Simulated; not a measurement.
# Lu2As2O8, PBEsol: a self-consistent calculation at fixed positions

Program: an electronic-structure code (development build), plane waves with its own PAW datasets. The cell is strained, with displaced atoms. It was generated, and needn't be a real material.

## Input

Lengths are in Å, energies in eV and positions fractional. Keys for the starting density, mixing and convergence are left out.

```yaml
crystal:
  lattice:
    - [-3.520135, 3.630664, 2.928175]
    - [3.669258, -3.762315, 3.241503]
    - [3.407983, 3.650162, -3.07509]
  atoms:
    - { symbol: Lu, position: [0.871227, 0.145003, 0.760959] }
    - { symbol: Lu, position: [0.128602, 0.871672, 0.271768] }
    - { symbol: As, position: [0.618546, 0.378362, 0.249711] }
    - { symbol: As, position: [0.360748, 0.60551, 0.745761] }
    - { symbol: O, position: [0.631049, 0.195988, 0.445469] }
    - { symbol: O, position: [0.164112, 0.247467, 0.549643] }
    - { symbol: O, position: [0.268344, 0.210381, 0.082353] }
    - { symbol: O, position: [0.21597, 0.647586, 0.931591] }
    - { symbol: O, position: [0.366487, 0.806026, 0.565625] }
    - { symbol: O, position: [0.801596, 0.350608, 0.079461] }
    - { symbol: O, position: [0.744998, 0.805894, 0.934325] }
    - { symbol: O, position: [0.785972, 0.736164, 0.440064] }
kpoints:
  mp_grid: { grid: [4, 4, 4], shift: [0.5, 0.0, 0.0] }
magnetization:
  spin_polarized: false
scf:
  occupations: { method: gaussian, width: 0.2253 }
  lower_state_search: "off"
hamiltonian:
  pseudopotentials: { kind: paw }
  xc: pbesol
basis:
  ecutwfc: 420
```

## Result

- Free energy: -43342.3796 eV per cell, -3611.8650 eV per atom (its zero depends on the PAW datasets)
- Energy extrapolated to zero smearing: -43342.3796 eV per cell
- Valence electrons: 128
- k-points at the start of the run: 32
- Spin: not polarised

Electrons near each atom are the smooth valence density's integral over a sphere (radii in Å: Lu 1.40, As 1.40, O 0.95). The spheres may overlap, only waves up to 11 Å⁻¹ are summed, and the values aren't ionic charges.

| Atom | Electrons |
|---|---|
| Lu 1 | 22.94 |
| Lu 2 | 22.87 |
| As 3 | 16.59 |
| As 4 | 16.56 |
| O 5 | 5.68 |
| O 6 | 5.77 |
| O 7 | 5.81 |
| O 8 | 5.94 |
| O 9 | 5.68 |
| O 10 | 5.85 |
| O 11 | 5.67 |
| O 12 | 5.73 |

Long-wave Fourier components of the smooth valence density, as its integral over the cell times exp(-iG·r), in electrons:

| h k l | d, Å | Re | Im |
|---|---|---|---|
| 1 -1 0 | 5.146 | -3.09 | 1.46 |
| 0 0 1 | 4.995 | -2.69 | -0.69 |
| 0 1 -1 | 4.798 | -13.6 | -1.17 |
| 0 1 0 | 4.756 | 8.92 | -2.55 |
| 1 0 0 | 4.610 | 10.7 | -0.55 |
| 1 0 -1 | 4.540 | 10.2 | 1.43 |
| 1 -1 1 | 3.637 | -64.8 | 0.41 |
| 1 -1 -1 | 3.534 | 64.0 | 6.56 |
| 1 1 -1 | 3.080 | -0.09 | 1.16 |
| 1 -2 1 | 2.963 | 6.36 | -0.66 |
| 1 -2 0 | 2.925 | -6.14 | -3.71 |
| 0 1 -2 | 2.853 | 6.72 | -2.42 |
| 0 1 1 | 2.827 | 0.34 | -3.70 |
| 2 -1 0 | 2.824 | -2.20 | 1.43 |

This state isn't known to be the ground state.
